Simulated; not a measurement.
# S6As2SnK2, a composed functional: a self-consistent calculation at fixed positions

Program: an electronic-structure code (development build), plane waves with its own PAW datasets. The cell is a crystal's, with a point defect. It was generated, and needn't be a real material.

## Input

Lengths are in Å, energies in eV and positions fractional. Keys for the starting density, mixing and convergence are left out.

```yaml
crystal:
  lattice:
    - [3.421044, 6.080578, -0.04089]
    - [-3.341321, 6.03455, -0.23195]
    - [0.204912, -0.168945, 7.052993]
  atoms:
    - { symbol: S, position: [0.004151, 0.008713, 0.001103] }
    - { symbol: As, position: [0.358567, 0.373306, 0.063697] }
    - { symbol: As, position: [0.646339, 0.69241, 0.887513] }
    - { symbol: S, position: [0.096566, 0.242279, 0.213828] }
    - { symbol: Sn, position: [0.668648, 0.154432, 0.251393] }
    - { symbol: S, position: [0.203972, 0.676022, 0.194466] }
    - { symbol: S, position: [0.938268, 0.756076, 0.775902] }
    - { symbol: S, position: [0.394687, 0.840108, 0.746353] }
    - { symbol: S, position: [0.787671, 0.358716, 0.772036] }
    - { symbol: K, position: [0.327838, 0.350882, 0.596178] }
    - { symbol: K, position: [0.637873, 0.6325, 0.405864] }
kpoints:
  mp_grid: { grid: [3, 3, 3], shift: [0.5, 0.0, 0.5] }
magnetization:
  spin_polarized: false
scf:
  occupations: { method: fermi_dirac }
  lower_state_search: "off"
hamiltonian:
  pseudopotentials: { kind: paw }
  xc: { exchange: r2scan, correlation: pbe }
basis:
  ecutwfc: 500
```

## Result

- Free energy: -24285.2757 eV per cell, -2207.7523 eV per atom (its zero depends on the PAW datasets)
- Energy extrapolated to zero smearing: -24285.2272 eV per cell
- Valence electrons: 98
- k-points at the start of the run: 14
- Spin: not polarised

Electrons near each atom are the smooth valence density's integral over a sphere (radii in Å: S 1.32, As 1.40, Sn 1.40, K 1.40). The spheres may overlap, only waves up to 11 Å⁻¹ are summed, and the values aren't ionic charges.

| Atom | Electrons |
|---|---|
| S 1 | 5.08 |
| As 2 | 14.56 |
| As 3 | 14.95 |
| S 4 | 5.15 |
| Sn 5 | 12.27 |
| S 6 | 5.62 |
| S 7 | 5.23 |
| S 8 | 5.97 |
| S 9 | 5.43 |
| K 10 | 7.86 |
| K 11 | 7.88 |

Long-wave Fourier components of the smooth valence density, as its integral over the cell times exp(-iG·r), in electrons:

| h k l | d, Å | Re | Im |
|---|---|---|---|
| 0 0 1 | 7.039 | 19.5 | -3.02 |
| 1 1 0 | 6.052 | -0.02 | 6.41 |
| 1 0 0 | 5.937 | -18.3 | 5.62 |
| 0 1 0 | 5.859 | -14.1 | -2.86 |
| 1 1 -1 | 4.700 | -15.4 | 12.7 |
| 0 1 -1 | 4.674 | 17.8 | 5.26 |
| 1 0 1 | 4.601 | -4.30 | -1.06 |
| 1 1 1 | 4.486 | 17.9 | -4.80 |
| 1 0 -1 | 4.477 | 3.16 | -2.95 |
| 0 1 1 | 4.350 | -19.9 | -2.55 |
| 0 0 2 | 3.519 | -7.60 | 1.32 |
| 2 1 0 | 3.487 | 22.6 | 0.51 |
| 1 2 0 | 3.440 | 32.2 | -5.42 |
| 1 -1 0 | 3.377 | 20.4 | 5.49 |

This state isn't known to be the ground state.
